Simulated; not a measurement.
# O2CF4, a composed functional: a self-consistent calculation at fixed positions

Program: an electronic-structure code (development build), plane waves with its own PAW datasets. The system is an isolated atom, molecule or cluster in a periodic box.

## Input

Lengths are in Å, energies in eV and positions fractional. Keys for the starting density, mixing and convergence are left out.

```yaml
crystal:
  lattice:
    - [10.229239, 0.0, 0.0]
    - [0.0, 10.729398, 0.0]
    - [0.0, 0.0, 10.623127]
  atoms:
    - { symbol: O, position: [0.493327503, 0.513479645, 0.411630284] }
    - { symbol: C, position: [0.510119645, 0.455621541, 0.533972988] }
    - { symbol: O, position: [0.532952364, 0.558357507, 0.620074429] }
    - { symbol: F, position: [0.605445006, 0.55818826, 0.379925571] }
    - { symbol: F, position: [0.394554994, 0.409558007, 0.561467064] }
    - { symbol: F, position: [0.601467203, 0.376162513, 0.528823948] }
    - { symbol: F, position: [0.450751378, 0.623837487, 0.617073373] }
kpoints:
  mp_grid: { grid: [1, 1, 1], shift: [0, 0, 0] }
magnetization:
  spin_polarized: false
scf:
  occupations: { method: fermi_dirac }
hamiltonian:
  pseudopotentials: { kind: paw }
  xc: { exchange: pbe, correlation: pbe, exx: { coeff: 0.369 } }
total_charge: 1
basis:
  ecutwfc: 420
```

## Result

- Free energy: -4593.7785 eV per cell, -656.2541 eV per atom (its zero depends on the PAW datasets)
- Valence electrons: 43
- k-points at the start of the run: 1
- Spin: not polarised

Electrons near each atom are the smooth valence density's integral over a sphere (radii in Å: O 0.95, C 1.06, F 0.96). The spheres may overlap, only waves up to 11 Å⁻¹ are summed, and the values aren't ionic charges.

| Atom | Electrons |
|---|---|
| O 1 | 5.98 |
| C 2 | 5.97 |
| O 3 | 6.71 |
| F 4 | 6.89 |
| F 5 | 6.89 |
| F 6 | 6.94 |
| F 7 | 7.44 |

Long-wave Fourier components of the smooth valence density, as its integral over the cell times exp(-iG·r), in electrons:

| h k l | d, Å | Re | Im |
|---|---|---|---|
| 0 1 0 | 10.729 | -36.0 | 0.16 |
| 0 0 1 | 10.623 | -35.3 | 5.20 |
| 1 0 0 | 10.229 | -37.1 | 3.11 |
| 0 1 1 | 7.549 | 29.2 | -1.23 |
| 0 1 -1 | 7.549 | 29.5 | 5.00 |
| 1 1 0 | 7.404 | 31.4 | -3.85 |
| 1 -1 0 | 7.404 | 31.0 | -1.66 |
| 1 0 1 | 7.369 | 34.3 | -7.34 |
| 1 0 -1 | 7.369 | 26.3 | 2.55 |
| 1 1 1 | 6.074 | -28.4 | 5.53 |
| 1 1 -1 | 6.074 | -23.2 | -3.15 |
| 1 -1 1 | 6.074 | -29.0 | 4.58 |
| 1 -1 -1 | 6.074 | -20.9 | 0.98 |
| 0 2 0 | 5.365 | 19.2 | -1.04 |

This state isn't known to be the ground state.
